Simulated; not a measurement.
# ErCo2Si2, PBE: a self-consistent calculation at fixed positions

Program: an electronic-structure code (development build), plane waves with its own PAW datasets. The cell is strained, with displaced atoms. It was generated, and needn't be a real material.

## Input

Lengths are in Å, energies in eV and positions fractional. Keys for the starting density, mixing and convergence are left out.

```yaml
crystal:
  lattice:
    - [0.135985, 3.987118, 0.104438]
    - [4.029705, 0.135985, 0.086186]
    - [1.974901, 1.930748, -4.776753]
  atoms:
    - { symbol: Er, position: [0.973685, 0.058244, 0.03138], spin: 3.0 }
    - { symbol: Co, position: [0.766139, 0.239309, 0.539414], spin: 3.0 }
    - { symbol: Co, position: [0.211542, 0.776952, 0.440721], spin: 3.0 }
    - { symbol: Si, position: [0.341028, 0.338113, 0.299898], spin: 0.0 }
    - { symbol: Si, position: [0.618811, 0.622554, 0.764884], spin: 0.0 }
kpoints:
  mp_grid: { grid: [5, 5, 4], shift: [0.0, 0.0, 0.5] }
magnetization:
  spin_polarized: true
scf:
  occupations: { method: methfessel_paxton, width: 0.0115 }
hamiltonian:
  pseudopotentials: { kind: paw }
  xc: pbe
basis:
  ecutwfc: 420
```

## Result

- Free energy: -23613.3150 eV per cell, -4722.6630 eV per atom (its zero depends on the PAW datasets)
- Energy extrapolated to zero smearing: -23613.3149 eV per cell
- Valence electrons: 64
- k-points at the start of the run: 50
- Spin: collinear
- Total spin moment of the cell: about 3.3 μB

Electrons near each atom are the smooth valence density's integral over a sphere (radii in Å: Er 1.40, Co 1.39, Si 1.40). The spheres may overlap, only waves up to 11 Å⁻¹ are summed, and the values aren't ionic charges. The spin moments are the program's own, from other spheres that don't overlap.

| Atom | Electrons | Spin moment, μB |
|---|---|---|
| Er 1 | 20.00 | 2.64 |
| Co 2 | 17.08 | 0.41 |
| Co 3 | 17.16 | 0.29 |
| Si 4 | 4.05 | -0.01 |
| Si 5 | 3.56 | 0.00 |

Long-wave Fourier components of the smooth valence density, as its integral over the cell times exp(-iG·r), in electrons:

| h k l | d, Å | Re | Im |
|---|---|---|---|
| 0 0 1 | 4.864 | -11.3 | -5.29 |
| 0 1 0 | 3.770 | 16.5 | -6.39 |
| 1 0 0 | 3.748 | 18.7 | 2.74 |
| 0 1 1 | 3.663 | 16.6 | -8.46 |
| 1 0 1 | 3.617 | 1.05 | -2.00 |
| 1 1 1 | 2.925 | -8.14 | -7.32 |
| 1 -1 0 | 2.738 | -9.59 | 4.06 |
| 1 1 0 | 2.585 | 35.6 | -2.23 |
| 1 0 -1 | 2.578 | 16.3 | 4.97 |
| 0 1 -1 | 2.576 | 4.21 | -0.74 |
| 0 1 2 | 2.475 | -0.97 | -9.66 |
| 1 0 2 | 2.453 | 28.5 | 0.10 |
| 1 1 2 | 2.436 | 27.4 | -4.43 |
| 0 0 2 | 2.432 | 28.3 | -2.06 |

This state isn't known to be the ground state. An open f shell has many self-consistent states, and a run often ends in a higher one.
